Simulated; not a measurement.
# Fe4Ge16Hf8B, r2SCAN +U: a self-consistent calculation at fixed positions

Program: an electronic-structure code (development build), plane waves with its own PAW datasets. The cell is a crystal's, with a point defect. It was generated, and needn't be a real material.

## Input

Lengths are in Å, energies in eV and positions fractional. Keys for the starting density, mixing and convergence are left out.

```yaml
crystal:
  lattice:
    - [3.735799, -0.016741, -0.015499]
    - [1.956731, -16.317967, -3.62479]
    - [0.030923, 0.057105, -7.484952]
  atoms:
    - { symbol: Fe, position: [0.783724, 0.497756, 0.149665] }
    - { symbol: Fe, position: [0.781086, 0.508179, 0.624292] }
    - { symbol: Fe, position: [0.288283, 0.494644, 0.3711] }
    - { symbol: Fe, position: [0.229073, 0.504368, 0.899103] }
    - { symbol: Ge, position: [0.498508, 0.055316, 0.326887] }
    - { symbol: Ge, position: [0.487168, 0.045611, 0.871133] }
    - { symbol: Ge, position: [0.526814, 0.948643, 0.183291] }
    - { symbol: Ge, position: [0.528646, 0.939662, 0.643947] }
    - { symbol: Ge, position: [0.216535, 0.577599, 0.109203] }
    - { symbol: Ge, position: [0.170423, 0.597788, 0.566015] }
    - { symbol: Ge, position: [0.801045, 0.417171, 0.42168] }
    - { symbol: Ge, position: [0.775106, 0.401048, 0.911529] }
    - { symbol: Ge, position: [0.850518, 0.228313, 0.246205] }
    - { symbol: Ge, position: [0.900403, 0.233026, 0.7404] }
    - { symbol: Ge, position: [0.127594, 0.773036, 0.242049] }
    - { symbol: Ge, position: [0.10821, 0.758229, 0.767443] }
    - { symbol: Ge, position: [0.626931, 0.775837, 0.505521] }
    - { symbol: Ge, position: [0.627643, 0.766872, 0.987811] }
    - { symbol: Ge, position: [0.409111, 0.241232, 0.02355] }
    - { symbol: Ge, position: [0.371457, 0.226815, 0.505779] }
    - { symbol: Hf, position: [0.31408, 0.361296, 0.211089] }
    - { symbol: Hf, position: [0.38165, 0.361634, 0.710865] }
    - { symbol: Hf, position: [0.661284, 0.643481, 0.312637] }
    - { symbol: Hf, position: [0.658173, 0.646, 0.809126] }
    - { symbol: Hf, position: [0.078866, 0.893496, 0.434652] }
    - { symbol: Hf, position: [0.071357, 0.904813, 0.916465] }
    - { symbol: Hf, position: [0.908437, 0.10834, 0.079064] }
    - { symbol: Hf, position: [0.941511, 0.114615, 0.561142] }
    - { symbol: B, position: [0.39832, 0.172261, 0.28675] }
kpoints:
  mp_grid: { grid: [5, 2, 3], shift: [0.0, 0.5, 0.5] }
magnetization:
  spin_polarized: false
scf:
  occupations: { method: fermi_dirac, width: 0.0276 }
  lower_state_search: "off"
hamiltonian:
  pseudopotentials: { kind: paw }
  xc: r2scan
  hubbard:
    projectors: all-electron-ortho-atomic
    sites: [{ species: Fe, l: d, u_eff: 6.05 }]
basis:
  ecutwfc: 500
```

## Result

- Free energy: -212789.6087 eV per cell, -7337.5727 eV per atom (its zero depends on the PAW datasets)
- Energy extrapolated to zero smearing: -212789.5976 eV per cell
- Valence electrons: 499
- k-points at the start of the run: 15
- Spin: not polarised

Electrons near each atom are the smooth valence density's integral over a sphere (radii in Å: Fe 1.40, Ge 1.40, Hf 1.40, B 1.15). The spheres may overlap, only waves up to 11 Å⁻¹ are summed, and the values aren't ionic charges.

| Atom | Electrons |
|---|---|
| Fe 1 | 16.46 |
| Fe 2 | 16.11 |
| Fe 3 | 16.55 |
| Fe 4 | 15.98 |
| Ge 5 | 13.70 |
| Ge 6 | 13.16 |
| Ge 7 | 13.33 |
| Ge 8 | 13.21 |
| Ge 9 | 13.89 |
| Ge 10 | 13.50 |
| Ge 11 | 13.84 |
| Ge 12 | 13.51 |
| Ge 13 | 13.84 |
| Ge 14 | 13.24 |
| Ge 15 | 13.15 |
| Ge 16 | 13.37 |
| Ge 17 | 13.24 |
| Ge 18 | 13.28 |
| Ge 19 | 13.53 |
| Ge 20 | 13.61 |
| Hf 21 | 24.03 |
| Hf 22 | 24.15 |
| Hf 23 | 24.08 |
| Hf 24 | 24.11 |
| Hf 25 | 24.28 |
| Hf 26 | 23.94 |
| Hf 27 | 24.23 |
| Hf 28 | 24.12 |
| B 29 | 3.34 |

Eigenvalues of the Hubbard occupation matrices (for one spin):

- Fe 1 3d: 0.12 0.71 0.85 0.90 0.93
- Fe 2 3d: 0.10 0.64 0.87 0.91 0.94
- Fe 3 3d: 0.20 0.62 0.86 0.91 0.93
- Fe 4 3d: 0.14 0.46 0.92 0.94 0.95

Long-wave Fourier components of the smooth valence density, as its integral over the cell times exp(-iG·r), in electrons:

| h k l | d, Å | Re | Im |
|---|---|---|---|
| 0 1 0 | 16.336 | -28.0 | -3.15 |
| 0 2 0 | 8.168 | 23.4 | -1.51 |
| 0 0 1 | 7.320 | -4.25 | -12.0 |
| 0 1 1 | 7.271 | -8.10 | -1.79 |
| 0 1 -1 | 6.213 | 8.46 | -2.93 |
| 0 2 1 | 6.124 | -4.77 | -7.28 |
| 0 3 0 | 5.445 | -17.4 | 2.19 |
| 0 2 -1 | 4.960 | 9.19 | 10.1 |
| 0 3 1 | 4.885 | 9.50 | 5.96 |
| 0 4 0 | 4.084 | -32.3 | 14.7 |
| 0 3 -1 | 3.988 | 15.4 | -19.3 |
| 0 4 1 | 3.933 | 9.47 | -12.9 |
| 0 1 2 | 3.742 | -2.88 | 1.36 |
| 1 1 0 | 3.715 | 17.5 | 4.91 |

A later search on this cell and these settings reached a state 7.6 meV per atom lower, so the state above isn't the ground state.
